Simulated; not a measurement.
# N2Ti2I2, revPBE0: a self-consistent calculation at fixed positions

Program: an electronic-structure code (development build), plane waves with its own PAW datasets. The cell is strained, with displaced atoms. It was generated, and needn't be a real material.

## Input

Lengths are in Å, energies in eV and positions fractional. Keys for the starting density, mixing and convergence are left out.

```yaml
crystal:
  lattice:
    - [4.032984, -0.009359, -0.020499]
    - [-0.008348, 3.537105, -0.007251]
    - [-0.046579, -0.018474, 9.000092]
  atoms:
    - { symbol: "N", position: [0.943093, 0.925638, 0.929713] }
    - { symbol: "N", position: [0.474848, 0.537585, 0.088895] }
    - { symbol: Ti, position: [0.037433, 0.47754, 0.084358], spin: 1.0 }
    - { symbol: Ti, position: [0.488856, 0.009718, 0.908397], spin: 1.0 }
    - { symbol: I, position: [0.982719, 0.921808, 0.336779] }
    - { symbol: I, position: [0.520281, 0.535368, 0.669434] }
kpoints:
  mp_grid: { grid: [3, 3, 1], shift: [0, 0, 0] }
magnetization:
  spin_polarized: true
scf:
  occupations: { method: fermi_dirac }
hamiltonian:
  pseudopotentials: { kind: paw }
  xc: revpbe0
basis:
  ecutwfc: 420
```

## Result

The hybrid ran on the mesh above. Its free energy and density were then corrected to a 5×5×2 mesh, by adding the change that a revPBE run showed between the two meshes.

- Free energy: -20820.8691 eV per cell, -3470.1449 eV per atom (its zero depends on the PAW datasets)
- Valence electrons: 68
- k-points at the start of the run: 5
- Spin: collinear, with every site's spin moment under 0.01 μB

Electrons near each atom are the smooth valence density's integral over a sphere (radii in Å: N 1.02, Ti 1.40, I 1.40). The spheres may overlap, only waves up to 11 Å⁻¹ are summed, and the values aren't ionic charges.

| Atom | Electrons |
|---|---|
| N 1 | 4.89 |
| N 2 | 4.87 |
| Ti 3 | 11.32 |
| Ti 4 | 11.04 |
| I 5 | 15.13 |
| I 6 | 15.13 |

Long-wave Fourier components of the smooth valence density, as its integral over the cell times exp(-iG·r), in electrons:

| h k l | d, Å | Re | Im |
|---|---|---|---|
| 0 0 1 | 9.000 | 11.4 | 0.18 |
| 0 0 2 | 4.500 | -0.43 | 0.39 |
| 1 0 0 | 4.033 | -0.34 | 1.07 |
| 1 0 -1 | 3.694 | 1.49 | 22.3 |
| 1 0 1 | 3.666 | -2.18 | -27.7 |
| 0 1 0 | 3.537 | -1.33 | 9.07 |
| 0 1 -1 | 3.297 | -1.81 | 3.40 |
| 0 1 1 | 3.287 | 1.70 | -9.12 |
| 1 0 -2 | 3.019 | 4.13 | -12.1 |
| 0 0 3 | 3.000 | 19.5 | -1.43 |
| 1 0 2 | 2.988 | -0.65 | 8.59 |
| 0 1 -2 | 2.786 | 4.06 | -34.8 |
| 0 1 2 | 2.775 | -2.15 | 29.7 |
| 1 -1 0 | 2.665 | 10.9 | -0.06 |

This state isn't known to be the ground state. A hybrid can settle in a wrong state on a partly filled d or f shell, so these values are doubtful.
